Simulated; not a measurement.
# Ho2Te6, PBE: a self-consistent calculation at fixed positions

Program: an electronic-structure code (development build), plane waves with its own PAW datasets. The cell matches entry 4110939 of the Crystallography Open Database, at 0.994 times its volume per atom.

## Input

Lengths are in Å, energies in eV and positions fractional. Keys for the starting density, mixing and convergence are left out.

```yaml
crystal:
  lattice:
    - [2.13881797, 12.62672059, 0.0]
    - [2.13881797, -12.62672059, 0.0]
    - [0.0, 0.0, -4.27973173]
  atoms:
    - { symbol: Ho, position: [0.17008, 0.82992, 0.75], spin: 4.0 }
    - { symbol: Ho, position: [0.82992, 0.17008, 0.25], spin: -4.0 }
    - { symbol: Te, position: [0.29455, 0.70545, 0.75] }
    - { symbol: Te, position: [0.70545, 0.29455, 0.25] }
    - { symbol: Te, position: [0.42818, 0.57182, 0.25] }
    - { symbol: Te, position: [0.57182, 0.42818, 0.75] }
    - { symbol: Te, position: [0.07172, 0.92828, 0.25] }
    - { symbol: Te, position: [0.92828, 0.07172, 0.75] }
kpoints:
  mp_grid: { grid: [4, 4, 4], shift: [0.0, 0.0, 0.0] }
magnetization:
  spin_polarized: true
scf:
  occupations: { method: fermi_dirac, width: 0.0275 }
hamiltonian:
  pseudopotentials: { kind: paw }
  xc: pbe
basis:
  ecutwfc: 420
```

## Result

- Free energy: -64525.2162 eV per cell, -8065.6520 eV per atom (its zero depends on the PAW datasets)
- Energy extrapolated to zero smearing: -64525.2148 eV per cell
- Valence electrons: 138
- k-points at the start of the run: 36 (the crystal's symmetry wasn't imposed)
- Spin: collinear
- Total spin moment of the cell: about 0.0 μB

Electrons near each atom are the smooth valence density's integral over a sphere (radii in Å: Ho 1.40, Te 1.40). The spheres may overlap, only waves up to 11 Å⁻¹ are summed, and the values aren't ionic charges. The spin moments are the program's own, from other spheres that don't overlap.

| Atom | Electrons | Spin moment, μB |
|---|---|---|
| Ho 1 | 18.80 | 3.71 |
| Ho 2 | 18.80 | -3.71 |
| Te 3 | 14.21 | -0.02 |
| Te 4 | 14.21 | 0.02 |
| Te 5 | 14.07 | -0.01 |
| Te 6 | 14.07 | 0.01 |
| Te 7 | 14.07 | 0.01 |
| Te 8 | 14.07 | -0.01 |

Long-wave Fourier components of the smooth valence density, as its integral over the cell times exp(-iG·r), in electrons:

| h k l | d, Å | Re | Im |
|---|---|---|---|
| 1 -1 0 | 12.627 | -9.72 | 0.00 |
| 2 -2 0 | 6.313 | -16.3 | 0.00 |
| 0 1 0 | 4.218 | 8.98 | 0.00 |
| 1 0 0 | 4.218 | 8.98 | 0.00 |
| 3 -3 0 | 4.209 | -7.98 | 0.00 |
| 1 -1 1 | 4.053 | 14.4 | 0.00 |
| 1 -1 -1 | 4.053 | -14.4 | 0.00 |
| 1 -2 0 | 3.813 | -14.0 | 0.00 |
| 2 -1 0 | 3.813 | -14.0 | 0.00 |
| 2 -2 1 | 3.542 | -7.63 | 0.00 |
| 2 -2 -1 | 3.542 | 7.63 | 0.00 |
| 2 -3 0 | 3.264 | -3.14 | 0.00 |
| 3 -2 0 | 3.264 | -3.14 | 0.00 |
| 4 -4 0 | 3.157 | -64.5 | 0.00 |

This state isn't known to be the ground state. An open f shell has many self-consistent states, and a run often ends in a higher one.
